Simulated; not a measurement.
# SmO, r2SCAN +U with spin-orbit coupling: a self-consistent calculation at fixed positions

Program: an electronic-structure code (development build), plane waves with its own PAW datasets. The cell is a known structure type with other elements put in, at an estimated volume. It was generated, and needn't be a real material.

## Input

Lengths are in Å, energies in eV and positions fractional. Keys for the starting density, mixing and convergence are left out.

```yaml
crystal:
  lattice:
    - [0.0, 2.59215131, 2.59215131]
    - [2.59215131, 0.0, 2.59215131]
    - [2.59215131, 2.59215131, 0.0]
  atoms:
    - { symbol: Sm, position: [0.0, 0.0, 0.0] }
    - { symbol: O, position: [0.5, 0.5, 0.5] }
kpoints:
  mp_grid: { grid: [6, 6, 6], shift: [0.0, 0.0, 0.0] }
magnetization:
  noncollinear: true
  spin_orbit: true
scf:
  occupations: { method: fermi_dirac, width: 0.0172 }
hamiltonian:
  pseudopotentials: { kind: paw_fr }
  xc: r2scan
  hubbard:
    projectors: all-electron-ortho-atomic
    sites: [{ species: Sm, l: f, u: 7.71, j: 0.48 }]
    double_counting: amf
basis:
  ecutwfc: 500
```

## Result

- Free energy: -8820.1346 eV per cell, -4410.0673 eV per atom (its zero depends on the PAW datasets)
- Energy extrapolated to zero smearing: -8820.1346 eV per cell
- Valence electrons: 22
- k-points at the start of the run: 112 (the crystal's symmetry wasn't imposed)
- Spin: spinor wavefunctions, with every site's spin moment under 0.01 μB

Electrons near each atom are the smooth valence density's integral over a sphere (radii in Å: Sm 1.40, O 0.95). The spheres may overlap, only waves up to 11 Å⁻¹ are summed, and the values aren't ionic charges.

| Atom | Electrons |
|---|---|
| Sm 1 | 13.87 |
| O 2 | 5.65 |

Eigenvalues of the Hubbard occupation matrices (spin and orbital together):

- Sm 1 4f: 0.00 0.00 0.00 0.00 0.00 0.00 0.00 0.00 0.99 0.99 0.99 0.99 0.99 0.99

Long-wave Fourier components of the smooth valence density, as its integral over the cell times exp(-iG·r), in electrons:

| h k l | d, Å | Re | Im |
|---|---|---|---|
| 0 0 1 | 2.993 | 4.31 | 0.00 |
| 0 1 0 | 2.993 | 4.31 | 0.00 |
| 1 0 0 | 2.993 | 4.31 | 0.00 |
| 1 1 1 | 2.993 | 4.31 | 0.00 |
| 0 1 1 | 2.592 | 11.8 | 0.00 |
| 1 0 1 | 2.592 | 11.8 | 0.00 |
| 1 1 0 | 2.592 | 11.8 | 0.00 |
| 0 1 -1 | 1.833 | 7.04 | 0.00 |
| 1 0 -1 | 1.833 | 7.04 | 0.00 |
| 1 1 2 | 1.833 | 7.04 | 0.00 |
| 1 2 1 | 1.833 | 7.04 | 0.00 |
| 1 -1 0 | 1.833 | 7.04 | 0.00 |
| 2 1 1 | 1.833 | 7.04 | 0.00 |
| 0 1 2 | 1.563 | 1.18 | 0.00 |

This state isn't known to be the ground state. An open f shell has many self-consistent states, and a run often ends in a higher one.
